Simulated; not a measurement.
# S4Nb2Sn2H4Hf2, PBE: a self-consistent calculation at fixed positions

Program: an electronic-structure code (development build), plane waves with its own PAW datasets. The cell is a stack of two films. It was generated, and needn't be a real material.

## Input

Lengths are in Å, energies in eV and positions fractional. Keys for the starting density, mixing and convergence are left out.

```yaml
crystal:
  lattice:
    - [3.321009, 0.002475, 0.0037]
    - [-1.563822, -2.937083, -0.008695]
    - [0.025703, 0.054783, 22.94224]
  atoms:
    - { symbol: S, position: [0.885213, 0.835372, 0.432492] }
    - { symbol: S, position: [0.932987, 0.869882, 0.056782] }
    - { symbol: S, position: [0.888281, 0.869976, 0.570535] }
    - { symbol: S, position: [0.920095, 0.860607, 0.193517] }
    - { symbol: Nb, position: [0.590502, 0.196397, 0.506546], spin: 1.0 }
    - { symbol: Nb, position: [0.226666, 0.514567, 0.126312], spin: 1.0 }
    - { symbol: Sn, position: [0.933547, 0.886103, 0.312218] }
    - { symbol: Sn, position: [0.943589, 0.865825, 0.690157] }
    - { symbol: H, position: [0.998582, 0.215175, 0.789133] }
    - { symbol: H, position: [0.398414, 0.827027, 0.908292] }
    - { symbol: H, position: [0.654369, 0.479865, 0.850622] }
    - { symbol: H, position: [0.072037, 0.105772, 0.969254] }
    - { symbol: Hf, position: [0.320782, 0.855782, 0.815339] }
    - { symbol: Hf, position: [0.712277, 0.461261, 0.938462] }
kpoints:
  mp_grid: { grid: [6, 6, 1], shift: [0.5, 0.5, 0.5] }
magnetization:
  spin_polarized: true
scf:
  occupations: { method: cold, width: 0.1818 }
hamiltonian:
  pseudopotentials: { kind: paw }
  xc: pbe
basis:
  ecutwfc: 420
```

## Result

- Free energy: -56275.5507 eV per cell, -4019.6822 eV per atom (its zero depends on the PAW datasets)
- Energy extrapolated to zero smearing: -56275.5561 eV per cell
- Valence electrons: 134
- k-points at the start of the run: 18
- Spin: collinear, with every site's spin moment under 0.01 μB

Electrons near each atom are the smooth valence density's integral over a sphere (radii in Å: S 1.32, Nb 1.40, Sn 1.40, H 0.66, Hf 1.40). The spheres may overlap, only waves up to 11 Å⁻¹ are summed, and the values aren't ionic charges.

| Atom | Electrons |
|---|---|
| S 1 | 5.39 |
| S 2 | 5.48 |
| S 3 | 5.58 |
| S 4 | 5.52 |
| Nb 5 | 11.48 |
| Nb 6 | 11.48 |
| Sn 7 | 12.08 |
| Sn 8 | 12.13 |
| H 9 | 0.72 |
| H 10 | 0.73 |
| H 11 | 0.73 |
| H 12 | 0.71 |
| Hf 13 | 24.01 |
| Hf 14 | 23.99 |

Long-wave Fourier components of the smooth valence density, as its integral over the cell times exp(-iG·r), in electrons:

| h k l | d, Å | Re | Im |
|---|---|---|---|
| 0 0 1 | 22.942 | 19.5 | 19.8 |
| 0 0 2 | 11.471 | 1.20 | 17.9 |
| 0 0 3 | 7.647 | -15.8 | 6.01 |
| 0 0 4 | 5.736 | -0.72 | -1.23 |
| 0 0 5 | 4.588 | -16.2 | 16.7 |
| 0 0 6 | 3.824 | 17.2 | 27.8 |
| 0 0 7 | 3.277 | -14.0 | 27.9 |
| 0 1 0 | 2.936 | 7.54 | 22.0 |
| 1 0 0 | 2.930 | 7.45 | 9.49 |
| 0 1 -1 | 2.914 | -14.4 | -2.84 |
| 0 1 1 | 2.910 | -29.8 | 8.19 |
| 1 0 -1 | 2.907 | -11.0 | 8.40 |
| 1 0 1 | 2.906 | -1.56 | -14.5 |
| 0 0 8 | 2.868 | -46.1 | 2.03 |

This state isn't known to be the ground state.
